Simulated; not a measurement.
# LuBi2H4Hf, r2SCAN: a self-consistent calculation at fixed positions

Program: an electronic-structure code (development build), plane waves with its own PAW datasets. The cell is a known structure type with other elements put in, then strained and with its atoms displaced. It was generated, and needn't be a real material.

## Input

Lengths are in Å, energies in eV and positions fractional. Keys for the starting density, mixing and convergence are left out.

```yaml
crystal:
  lattice:
    - [3.874107, 0.006707, -0.001394]
    - [0.006707, 3.76046, -0.001524]
    - [-0.003309, -0.003618, 9.129648]
  atoms:
    - { symbol: Lu, position: [0.027404, 0.01259, 0.013843] }
    - { symbol: Bi, position: [0.413195, 0.484959, 0.715495] }
    - { symbol: Bi, position: [0.444517, 0.447686, 0.235622] }
    - { symbol: H, position: [0.47952, 0.001673, 0.849244] }
    - { symbol: H, position: [0.947318, 0.462942, 0.838809] }
    - { symbol: H, position: [0.475654, 0.010536, 0.133686] }
    - { symbol: H, position: [0.074388, 0.399127, 0.148057] }
    - { symbol: Hf, position: [0.029847, 0.9904, 0.501296] }
kpoints:
  mp_grid: { grid: [5, 5, 2], shift: [0.5, 0.0, 0.0] }
magnetization:
  spin_polarized: false
scf:
  occupations: { method: fermi_dirac, width: 0.021 }
  lower_state_search: "off"
hamiltonian:
  pseudopotentials: { kind: paw }
  xc: r2scan
basis:
  ecutwfc: 500
```

## Result

- Free energy: -55358.4496 eV per cell, -6919.8062 eV per atom (its zero depends on the PAW datasets)
- Energy extrapolated to zero smearing: -55358.4445 eV per cell
- Valence electrons: 85
- k-points at the start of the run: 26
- Spin: not polarised

Electrons near each atom are the smooth valence density's integral over a sphere (radii in Å: Lu 1.40, Bi 1.40, H 0.66, Hf 1.40). The spheres may overlap, only waves up to 11 Å⁻¹ are summed, and the values aren't ionic charges.

| Atom | Electrons |
|---|---|
| Lu 1 | 22.88 |
| Bi 2 | 12.85 |
| Bi 3 | 13.08 |
| H 4 | 0.63 |
| H 5 | 0.63 |
| H 6 | 0.72 |
| H 7 | 0.81 |
| Hf 8 | 23.63 |

Long-wave Fourier components of the smooth valence density, as its integral over the cell times exp(-iG·r), in electrons:

| h k l | d, Å | Re | Im |
|---|---|---|---|
| 0 0 1 | 9.130 | -0.49 | -2.00 |
| 0 0 2 | 4.565 | 19.8 | -10.6 |
| 1 0 0 | 3.874 | 20.7 | -16.0 |
| 0 1 0 | 3.760 | 19.9 | -5.16 |
| 1 0 -1 | 3.567 | -0.42 | 1.46 |
| 1 0 1 | 3.565 | 1.16 | 0.46 |
| 0 1 -1 | 3.478 | 3.48 | -1.28 |
| 0 1 1 | 3.476 | -1.46 | -4.93 |
| 0 0 3 | 3.043 | -0.58 | -2.93 |
| 1 0 -2 | 2.955 | 49.7 | -0.72 |
| 1 0 2 | 2.953 | 43.0 | 1.10 |
| 0 1 -2 | 2.904 | 48.8 | 1.76 |
| 0 1 2 | 2.901 | 46.3 | 4.08 |
| 1 1 0 | 2.703 | 39.9 | 1.72 |

This state isn't known to be the ground state.
